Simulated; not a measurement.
# Gd2Ge2Ti2, PBE +U: a self-consistent calculation at fixed positions

Program: an electronic-structure code (development build), plane waves with its own PAW datasets. The cell is strained, with displaced atoms. It was generated, and needn't be a real material.

## Input

Lengths are in Å, energies in eV and positions fractional. Keys for the starting density, mixing and convergence are left out.

```yaml
crystal:
  lattice:
    - [-0.039609, 3.953079, -0.109481]
    - [4.051652, -0.039609, -0.00474]
    - [2.015017, 2.164533, -7.637953]
  atoms:
    - { symbol: Gd, position: [0.353513, 0.318019, 0.353516] }
    - { symbol: Gd, position: [0.654137, 0.740515, 0.667369] }
    - { symbol: Ge, position: [0.113684, 0.19565, 0.739163] }
    - { symbol: Ge, position: [0.814923, 0.85028, 0.300887] }
    - { symbol: Ti, position: [0.506847, 0.026017, 0.020942] }
    - { symbol: Ti, position: [0.96069, 0.52296, 0.003301] }
kpoints:
  mp_grid: { grid: [5, 5, 3], shift: [0.0, 0.0, 0.5] }
magnetization:
  spin_polarized: true
scf:
  occupations: { method: fermi_dirac, width: 0.073 }
hamiltonian:
  pseudopotentials: { kind: paw }
  xc: pbe
  hubbard:
    projectors: all-electron-ortho-atomic
    sites:
      - { species: Gd, l: f, u_eff: 6.71 }
      - { species: Ti, l: d, u_eff: 3.5 }
basis:
  ecutwfc: 420
```

## Result

- Free energy: -32250.4341 eV per cell, -5375.0724 eV per atom (its zero depends on the PAW datasets)
- Energy extrapolated to zero smearing: -32250.4128 eV per cell
- Valence electrons: 88
- k-points at the start of the run: 38
- Spin: collinear
- Total spin moment of the cell: about 18.4 μB

Electrons near each atom are the smooth valence density's integral over a sphere (radii in Å: Gd 1.40, Ge 1.40, Ti 1.40). The spheres may overlap, only waves up to 11 Å⁻¹ are summed, and the values aren't ionic charges. The spin moments are the program's own, from other spheres that don't overlap.

| Atom | Electrons | Spin moment, μB |
|---|---|---|
| Gd 1 | 15.92 | 7.10 |
| Gd 2 | 15.83 | 7.13 |
| Ge 3 | 13.24 | -0.11 |
| Ge 4 | 13.26 | -0.10 |
| Ti 5 | 10.84 | 1.31 |
| Ti 6 | 10.86 | 1.35 |

Long-wave Fourier components of the smooth valence density, as its integral over the cell times exp(-iG·r), in electrons:

| h k l | d, Å | Re | Im |
|---|---|---|---|
| 0 0 1 | 7.572 | -1.14 | 0.14 |
| 0 1 1 | 3.917 | -0.22 | -1.48 |
| 0 1 0 | 3.910 | 4.18 | -0.55 |
| 1 0 1 | 3.873 | 6.00 | 5.76 |
| 0 0 2 | 3.786 | -12.5 | 3.79 |
| 1 0 0 | 3.770 | -2.21 | 5.70 |
| 1 0 2 | 3.196 | 4.04 | 1.06 |
| 0 1 2 | 3.164 | 5.57 | -2.42 |
| 0 1 -1 | 3.155 | 1.09 | -1.37 |
| 1 0 -1 | 3.030 | 3.97 | -3.93 |
| 1 -1 0 | 2.856 | 22.3 | 6.22 |
| 1 1 1 | 2.800 | 23.4 | -4.29 |
| 1 -1 1 | 2.706 | -34.2 | -5.25 |
| 1 1 2 | 2.662 | -19.1 | 5.13 |

This state isn't known to be the ground state.
